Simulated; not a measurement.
# Cs2Fe2S8, RPBE: a self-consistent calculation at fixed positions

Program: an electronic-structure code (development build), plane waves with its own PAW datasets. The cell is a known structure type with other elements put in, at an estimated volume. It was generated, and needn't be a real material.

## Input

Lengths are in Å, energies in eV and positions fractional. Keys for the starting density, mixing and convergence are left out.

```yaml
crystal:
  lattice:
    - [5.47719907, 0.0, 0.0]
    - [-2.53813112, 6.84420622, 0.0]
    - [-1.11745015, -2.97864453, 8.66542043]
  atoms:
    - { symbol: Cs, position: [0.37517, 0.64348, 0.25853] }
    - { symbol: Cs, position: [0.62483, 0.35652, 0.74147] }
    - { symbol: Fe, position: [0.2537, 0.0084, 0.0099] }
    - { symbol: Fe, position: [0.7463, 0.9916, 0.9901] }
    - { symbol: S, position: [0.0118, 0.0825, 0.8176] }
    - { symbol: S, position: [0.9882, 0.9175, 0.1824] }
    - { symbol: S, position: [0.6742, 0.2811, 0.1364] }
    - { symbol: S, position: [0.3258, 0.7189, 0.8636] }
    - { symbol: S, position: [0.0858, 0.186, 0.3682] }
    - { symbol: S, position: [0.9142, 0.814, 0.6318] }
    - { symbol: S, position: [0.7403, 0.2422, 0.3517] }
    - { symbol: S, position: [0.2597, 0.7578, 0.6483] }
kpoints:
  mp_grid: { grid: [4, 3, 2], shift: [0.0, 0.5, 0.5] }
magnetization:
  spin_polarized: false
scf:
  occupations: { method: fermi_dirac, width: 0.0189 }
  lower_state_search: "off"
hamiltonian:
  pseudopotentials: { kind: paw }
  xc: rpbe
basis:
  ecutwfc: 420
```

## Result

- Free energy: -27578.6484 eV per cell, -2298.2207 eV per atom (its zero depends on the PAW datasets)
- Energy extrapolated to zero smearing: -27578.6354 eV per cell
- Valence electrons: 98
- k-points at the start of the run: 12
- Spin: not polarised

Electrons near each atom are the smooth valence density's integral over a sphere (radii in Å: Cs 1.40, Fe 1.40, S 1.32). The spheres may overlap, only waves up to 11 Å⁻¹ are summed, and the values aren't ionic charges.

| Atom | Electrons |
|---|---|
| Cs 1 | 6.70 |
| Cs 2 | 6.70 |
| Fe 3 | 15.65 |
| Fe 4 | 15.65 |
| S 5 | 5.48 |
| S 6 | 5.48 |
| S 7 | 5.47 |
| S 8 | 5.47 |
| S 9 | 5.53 |
| S 10 | 5.53 |
| S 11 | 5.54 |
| S 12 | 5.54 |

Long-wave Fourier components of the smooth valence density, as its integral over the cell times exp(-iG·r), in electrons:

| h k l | d, Å | Re | Im |
|---|---|---|---|
| 0 0 1 | 8.665 | 27.5 | 0.00 |
| 0 1 0 | 6.473 | 32.2 | 0.00 |
| 0 1 -1 | 6.250 | 36.2 | 0.00 |
| 1 -1 0 | 5.032 | -1.10 | 0.00 |
| 1 0 0 | 4.993 | 3.06 | 0.00 |
| 1 0 -1 | 4.844 | -4.43 | 0.00 |
| 0 1 1 | 4.528 | 20.8 | 0.00 |
| 1 -1 1 | 4.384 | 5.05 | 0.00 |
| 0 0 2 | 4.333 | 7.11 | 0.00 |
| 1 -1 -1 | 4.319 | -4.73 | 0.00 |
| 0 1 -2 | 4.305 | 19.1 | 0.00 |
| 1 0 1 | 3.946 | -3.06 | 0.00 |
| 1 0 -2 | 3.733 | 0.09 | 0.00 |
| 1 1 -1 | 3.549 | 2.70 | 0.00 |

This state isn't known to be the ground state.
